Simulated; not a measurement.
# Mn2V2O8, PBE +U: a self-consistent calculation at fixed positions

Program: an electronic-structure code (development build), plane waves with its own PAW datasets. The cell is a known structure type with other elements put in, at an estimated volume. It was generated, and needn't be a real material.

## Input

Lengths are in Å, energies in eV and positions fractional. Keys for the starting density, mixing and convergence are left out.

```yaml
crystal:
  lattice:
    - [4.78426493, 0.0, 0.0]
    - [0.0, 5.70575587, 0.0]
    - [-0.09841945, 0.0, 4.94573173]
  atoms:
    - { symbol: Mn, position: [0.5, 0.6856, 0.25] }
    - { symbol: Mn, position: [0.5, 0.3144, 0.75] }
    - { symbol: V, position: [0.0, 0.18, 0.25] }
    - { symbol: V, position: [0.0, 0.82, 0.75] }
    - { symbol: O, position: [0.211, 0.102, 0.943] }
    - { symbol: O, position: [0.789, 0.102, 0.557] }
    - { symbol: O, position: [0.789, 0.898, 0.057] }
    - { symbol: O, position: [0.211, 0.898, 0.443] }
    - { symbol: O, position: [0.25, 0.374, 0.393] }
    - { symbol: O, position: [0.75, 0.374, 0.107] }
    - { symbol: O, position: [0.75, 0.626, 0.607] }
    - { symbol: O, position: [0.25, 0.626, 0.893] }
kpoints:
  mp_grid: { grid: [4, 3, 4], shift: [0.5, 0.0, 0.5] }
magnetization:
  spin_polarized: true
scf:
  occupations: { method: fermi_dirac }
hamiltonian:
  pseudopotentials: { kind: paw }
  xc: pbe
  hubbard:
    projectors: all-electron-ortho-atomic
    sites: [{ species: V, l: d, u_eff: 2.02 }]
basis:
  ecutwfc: 420
```

## Result

- Free energy: -18160.4316 eV per cell, -1513.3693 eV per atom (its zero depends on the PAW datasets)
- Energy extrapolated to zero smearing: -18160.3705 eV per cell
- Valence electrons: 104
- k-points at the start of the run: 16
- Spin: collinear
- Total spin moment of the cell: about 8.0 μB

Electrons near each atom are the smooth valence density's integral over a sphere (radii in Å: Mn 1.40, V 1.40, O 0.95). The spheres may overlap, only waves up to 11 Å⁻¹ are summed, and the values aren't ionic charges. The spin moments are the program's own, from other spheres that don't overlap.

| Atom | Electrons | Spin moment, μB |
|---|---|---|
| Mn 1 | 14.07 | 3.48 |
| Mn 2 | 14.07 | 3.48 |
| V 3 | 13.67 | 0.26 |
| V 4 | 13.67 | 0.26 |
| O 5 | 5.64 | -0.07 |
| O 6 | 5.64 | -0.07 |
| O 7 | 5.64 | -0.07 |
| O 8 | 5.64 | -0.07 |
| O 9 | 5.65 | -0.06 |
| O 10 | 5.65 | -0.06 |
| O 11 | 5.65 | -0.06 |
| O 12 | 5.65 | -0.06 |

Long-wave Fourier components of the smooth valence density, as the integral over the cell of the density times exp(-iG·r), in electrons:

| h k l | d, Å | Re | Im |
|---|---|---|---|
| 0 1 0 | 5.706 | 1.33 | 0.00 |
| 1 0 0 | 4.783 | 1.07 | 0.00 |
| 0 1 1 | 3.737 | -0.52 | 0.00 |
| 0 1 -1 | 3.737 | 0.52 | 0.00 |
| 1 1 0 | 3.666 | 20.4 | 0.00 |
| 1 -1 0 | 3.666 | 20.4 | 0.00 |
| 1 1 -1 | 2.967 | 32.4 | 0.00 |
| 1 -1 -1 | 2.967 | -32.4 | 0.00 |
| 1 1 1 | 2.924 | -31.7 | 0.00 |
| 1 -1 1 | 2.924 | 31.7 | 0.00 |
| 0 2 0 | 2.853 | -19.0 | 0.00 |
| 0 0 2 | 2.473 | -17.0 | 0.00 |
| 0 2 1 | 2.471 | -9.13 | 0.00 |
| 0 2 -1 | 2.471 | 9.13 | 0.00 |

This state isn't known to be the ground state.
